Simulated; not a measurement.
# O4AsB, PBE: a self-consistent calculation at fixed positions

Program: an electronic-structure code (development build), plane waves with its own PAW datasets. The cell is strained, with displaced atoms. It was generated, and needn't be a real material.

## Input

Lengths are in Å, energies in eV and positions fractional. Keys for the starting density, mixing and convergence are left out.

```yaml
crystal:
  lattice:
    - [0.045397, 4.48196, -0.122919]
    - [4.507766, 0.045397, 0.002947]
    - [2.274334, 2.357453, -3.553643]
  atoms:
    - { symbol: O, position: [0.402466, 0.263216, 0.752664] }
    - { symbol: O, position: [0.712682, 0.152411, 0.253871] }
    - { symbol: O, position: [0.86268, 0.985112, 0.720868] }
    - { symbol: O, position: [0.015551, 0.595073, 0.25994] }
    - { symbol: As, position: [0.005129, 0.00806, 0.995509] }
    - { symbol: B, position: [0.755618, 0.232899, 0.497754] }
kpoints:
  mp_grid: { grid: [5, 5, 5], shift: [0.5, 0.0, 0.0] }
magnetization:
  spin_polarized: false
scf:
  occupations: { method: fermi_dirac }
  lower_state_search: "off"
hamiltonian:
  pseudopotentials: { kind: paw }
  xc: pbe
basis:
  ecutwfc: 420
```

## Result

- Free energy: -7281.4324 eV per cell, -1213.5721 eV per atom (its zero depends on the PAW datasets)
- Energy extrapolated to zero smearing: -7281.4324 eV per cell
- Valence electrons: 42
- k-points at the start of the run: 63
- Spin: not polarised

Electrons near each atom are the smooth valence density's integral over a sphere (radii in Å: O 0.95, As 1.40, B 1.15). The spheres may overlap, only waves up to 11 Å⁻¹ are summed, and the values aren't ionic charges.

| Atom | Electrons |
|---|---|
| O 1 | 6.03 |
| O 2 | 5.93 |
| O 3 | 5.89 |
| O 4 | 5.89 |
| As 5 | 16.89 |
| B 6 | 5.00 |

Long-wave Fourier components of the smooth valence density, as its integral over the cell times exp(-iG·r), in electrons:

| h k l | d, Å | Re | Im |
|---|---|---|---|
| 1 0 1 | 3.865 | 13.6 | -7.20 |
| 0 1 0 | 3.790 | 14.5 | -7.85 |
| 0 1 1 | 3.783 | 13.3 | 6.77 |
| 1 0 0 | 3.678 | 13.9 | 6.35 |
| 0 0 1 | 3.490 | 8.03 | 0.21 |
| 1 1 1 | 3.209 | 7.22 | -0.79 |
| 1 -1 0 | 3.144 | 6.79 | -0.50 |
| 1 1 2 | 2.407 | 9.98 | -12.7 |
| 1 -1 1 | 2.383 | 8.80 | 11.7 |
| 1 1 0 | 2.319 | 8.66 | 10.6 |
| 1 -1 -1 | 2.291 | 8.66 | -12.0 |
| 0 2 1 | 2.253 | 0.08 | -0.45 |
| 2 0 1 | 2.238 | -0.37 | -0.46 |
| 1 0 2 | 2.112 | 6.62 | -3.14 |

This state isn't known to be the ground state.
